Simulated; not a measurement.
# Ag2AsKO4, r2SCAN: a self-consistent calculation at fixed positions

Program: an electronic-structure code (development build), plane waves with its own PAW datasets. The cell is strained, with displaced atoms. It was generated, and needn't be a real material.

## Input

Lengths are in Å, energies in eV and positions fractional. Keys for the starting density, mixing and convergence are left out.

```yaml
crystal:
  lattice:
    - [-2.925935, 2.918902, 3.51481]
    - [2.945751, -2.955051, 3.561463]
    - [2.945154, 2.97427, -3.544944]
  atoms:
    - { symbol: Ag, position: [0.267737, 0.74845, 0.51079] }
    - { symbol: Ag, position: [0.763582, 0.257496, 0.511665] }
    - { symbol: As, position: [0.02299, 0.996626, 0.028948] }
    - { symbol: K, position: [0.536961, 0.526273, 0.041238] }
    - { symbol: O, position: [0.043312, 0.716394, 0.005223] }
    - { symbol: O, position: [0.295966, 0.314002, 0.336204] }
    - { symbol: O, position: [0.704353, 0.033513, 0.997229] }
    - { symbol: O, position: [0.96249, 0.970036, 0.668973] }
kpoints:
  mp_grid: { grid: [4, 4, 4], shift: [0.5, 0.0, 0.0] }
magnetization:
  spin_polarized: false
scf:
  occupations: { method: fermi_dirac }
  lower_state_search: "off"
hamiltonian:
  pseudopotentials: { kind: paw }
  xc: r2scan
basis:
  ecutwfc: 500
```

## Result

- Free energy: -23886.9185 eV per cell, -2985.8648 eV per atom (its zero depends on the PAW datasets)
- Energy extrapolated to zero smearing: -23886.9183 eV per cell
- Valence electrons: 86
- k-points at the start of the run: 32
- Spin: not polarised

Electrons near each atom are the smooth valence density's integral over a sphere (radii in Å: Ag 1.40, As 1.40, K 1.40, O 0.95). The spheres may overlap, only waves up to 11 Å⁻¹ are summed, and the values aren't ionic charges.

| Atom | Electrons |
|---|---|
| Ag 1 | 17.95 |
| Ag 2 | 17.91 |
| As 3 | 17.44 |
| K 4 | 7.84 |
| O 5 | 6.02 |
| O 6 | 5.84 |
| O 7 | 5.76 |
| O 8 | 5.69 |

Long-wave Fourier components of the smooth valence density, as its integral over the cell times exp(-iG·r), in electrons:

| h k l | d, Å | Re | Im |
|---|---|---|---|
| 0 1 -1 | 4.551 | 13.5 | 1.39 |
| 0 1 0 | 4.540 | 11.9 | 1.55 |
| 1 0 -1 | 4.515 | 13.3 | 0.32 |
| 1 0 0 | 4.505 | 12.3 | -0.29 |
| 0 0 1 | 4.180 | -7.49 | -1.56 |
| 1 -1 0 | 4.152 | -6.89 | 0.92 |
| 1 1 -1 | 3.538 | -12.9 | 1.18 |
| 1 -1 1 | 2.946 | 30.0 | -8.84 |
| 1 -1 -1 | 2.945 | 30.9 | 0.36 |
| 0 2 -1 | 2.708 | 35.3 | -9.38 |
| 1 1 -2 | 2.705 | 37.0 | 15.7 |
| 1 1 0 | 2.696 | 36.9 | 7.19 |
| 2 0 -1 | 2.678 | 36.3 | -17.4 |
| 0 1 -2 | 2.481 | 1.24 | 10.5 |

This state isn't known to be the ground state.
